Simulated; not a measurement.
# C2NSiH5, PBE: a self-consistent calculation at fixed positions

Program: an electronic-structure code (development build), plane waves with its own PAW datasets. The system is an isolated atom, molecule or cluster in a periodic box.

## Input

Lengths are in Å, energies in eV and positions fractional. Keys for the starting density, mixing and convergence are left out.

```yaml
crystal:
  lattice:
    - [13.139743, 0.0, 0.0]
    - [0.0, 14.031447, 0.0]
    - [0.0, 0.0, 16.817942]
  atoms:
    - { symbol: C, position: [0.486074328, 0.555596284, 0.492615654] }
    - { symbol: "N", position: [0.452265507, 0.557275084, 0.583163275] }
    - { symbol: Si, position: [0.535127349, 0.556261922, 0.409100736] }
    - { symbol: C, position: [0.469884345, 0.45188685, 0.61537423] }
    - { symbol: H, position: [0.488683854, 0.595183497, 0.609712925] }
    - { symbol: H, position: [0.567711363, 0.546836199, 0.337744154] }
    - { symbol: H, position: [0.441600128, 0.4552455, 0.662255846] }
    - { symbol: H, position: [0.552868146, 0.448997723, 0.612232186] }
    - { symbol: H, position: [0.432288637, 0.404816503, 0.577852654] }
kpoints:
  mp_grid: { grid: [1, 1, 1], shift: [0.0, 0.0, 0.0] }
magnetization:
  spin_polarized: false
scf:
  occupations: { method: cold, width: 0.1416 }
  lower_state_search: "off"
hamiltonian:
  pseudopotentials: { kind: paw }
  xc: pbe
basis:
  ecutwfc: 420
```

## Result

- Free energy: -1592.9131 eV per cell, -176.9903 eV per atom (its zero depends on the PAW datasets)
- Energy extrapolated to zero smearing: -1592.9131 eV per cell
- Valence electrons: 22
- k-points at the start of the run: 1
- Spin: not polarised

Electrons near each atom are the smooth valence density's integral over a sphere (radii in Å: C 1.06, N 1.02, Si 1.40, H 0.66). The spheres may overlap, only waves up to 11 Å⁻¹ are summed, and the values aren't ionic charges.

| Atom | Electrons |
|---|---|
| C 1 | 3.93 |
| N 2 | 5.34 |
| Si 3 | 4.34 |
| C 4 | 4.80 |
| H 5 | 1.36 |
| H 6 | 0.80 |
| H 7 | 1.21 |
| H 8 | 0.88 |
| H 9 | 0.94 |

Long-wave Fourier components of the smooth valence density, as its integral over the cell times exp(-iG·r), in electrons:

| h k l | d, Å | Re | Im |
|---|---|---|---|
| 0 0 1 | 16.818 | -17.9 | 4.56 |
| 0 1 0 | 14.031 | -19.9 | 2.96 |
| 1 0 0 | 13.140 | -20.5 | -1.93 |
| 0 1 1 | 10.774 | 17.4 | -6.97 |
| 0 1 -1 | 10.774 | 15.0 | 1.42 |
| 1 0 1 | 10.354 | 19.0 | -2.68 |
| 1 0 -1 | 10.354 | 14.5 | 6.03 |
| 1 1 0 | 9.591 | 18.6 | -1.03 |
| 1 -1 0 | 9.591 | 18.7 | 4.51 |
| 0 0 2 | 8.409 | 8.27 | -7.03 |
| 1 1 1 | 8.331 | -18.3 | 5.35 |
| 1 1 -1 | 8.331 | -12.1 | -3.17 |
| 1 -1 1 | 8.331 | -16.0 | -0.37 |
| 1 -1 -1 | 8.331 | -14.2 | -7.87 |

This state isn't known to be the ground state.
